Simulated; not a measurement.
# Nb4Pd8, r2SCAN: a self-consistent calculation at fixed positions

Program: an electronic-structure code (development build), plane waves with its own PAW datasets. The cell is a known structure type with other elements put in, then strained and with its atoms displaced. It was generated, and needn't be a real material.

## Input

Lengths are in Å, energies in eV and positions fractional. Keys for the starting density, mixing and convergence are left out.

```yaml
crystal:
  lattice:
    - [2.559809, 4.354223, 0.002485]
    - [-2.515875, 4.328858, -0.002768]
    - [0.008562, -0.000266, 8.084661]
  atoms:
    - { symbol: Nb, position: [0.310568, 0.363324, 0.087167] }
    - { symbol: Nb, position: [0.655702, 0.683317, 0.58466] }
    - { symbol: Nb, position: [0.373655, 0.332339, 0.446758] }
    - { symbol: Nb, position: [0.775135, 0.662603, 0.91461] }
    - { symbol: Pd, position: [0.751745, 0.930025, 0.214129] }
    - { symbol: Pd, position: [0.171559, 0.616663, 0.713267] }
    - { symbol: Pd, position: [0.309598, 0.825362, 0.253795] }
    - { symbol: Pd, position: [0.212059, 0.118204, 0.728738] }
    - { symbol: Pd, position: [0.885183, 0.294802, 0.29499] }
    - { symbol: Pd, position: [0.652764, 0.207544, 0.772366] }
    - { symbol: Pd, position: [0.973464, 0.002876, 0.976149] }
    - { symbol: Pd, position: [0.016178, 0.990344, 0.512514] }
kpoints:
  mp_grid: { grid: [4, 4, 3], shift: [0.5, 0.5, 0.5] }
magnetization:
  spin_polarized: false
scf:
  occupations: { method: fermi_dirac }
  lower_state_search: "off"
hamiltonian:
  pseudopotentials: { kind: paw }
  xc: r2scan
basis:
  ecutwfc: 500
```

## Result

- Free energy: -74133.2515 eV per cell, -6177.7710 eV per atom (its zero depends on the PAW datasets)
- Energy extrapolated to zero smearing: -74133.0541 eV per cell
- Valence electrons: 196
- k-points at the start of the run: 24
- Spin: not polarised

Electrons near each atom are the smooth valence density's integral over a sphere (radii in Å: Nb 1.40, Pd 1.40). The spheres may overlap, only waves up to 11 Å⁻¹ are summed, and the values aren't ionic charges.

| Atom | Electrons |
|---|---|
| Nb 1 | 11.34 |
| Nb 2 | 11.43 |
| Nb 3 | 11.42 |
| Nb 4 | 11.57 |
| Pd 5 | 17.97 |
| Pd 6 | 18.22 |
| Pd 7 | 17.81 |
| Pd 8 | 18.08 |
| Pd 9 | 18.06 |
| Pd 10 | 18.13 |
| Pd 11 | 18.10 |
| Pd 12 | 18.28 |

Long-wave Fourier components of the smooth valence density, as its integral over the cell times exp(-iG·r), in electrons:

| h k l | d, Å | Re | Im |
|---|---|---|---|
| 0 0 1 | 8.085 | -6.31 | 6.16 |
| 1 0 0 | 4.401 | 22.8 | -1.79 |
| 0 1 0 | 4.363 | 29.0 | -6.99 |
| 1 1 0 | 4.341 | 23.8 | 9.03 |
| 0 0 2 | 4.042 | -31.3 | -4.36 |
| 1 0 1 | 3.868 | 11.2 | 12.4 |
| 1 0 -1 | 3.863 | -6.44 | 9.03 |
| 0 1 -1 | 3.842 | -1.58 | 9.55 |
| 0 1 1 | 3.836 | 8.52 | -5.66 |
| 1 1 -1 | 3.825 | 3.74 | 15.5 |
| 1 1 1 | 3.825 | -15.8 | 6.94 |
| 1 0 2 | 2.980 | -1.00 | 9.13 |
| 1 0 -2 | 2.974 | 24.9 | 0.16 |
| 0 1 -2 | 2.968 | -12.2 | 6.20 |

This state isn't known to be the ground state.
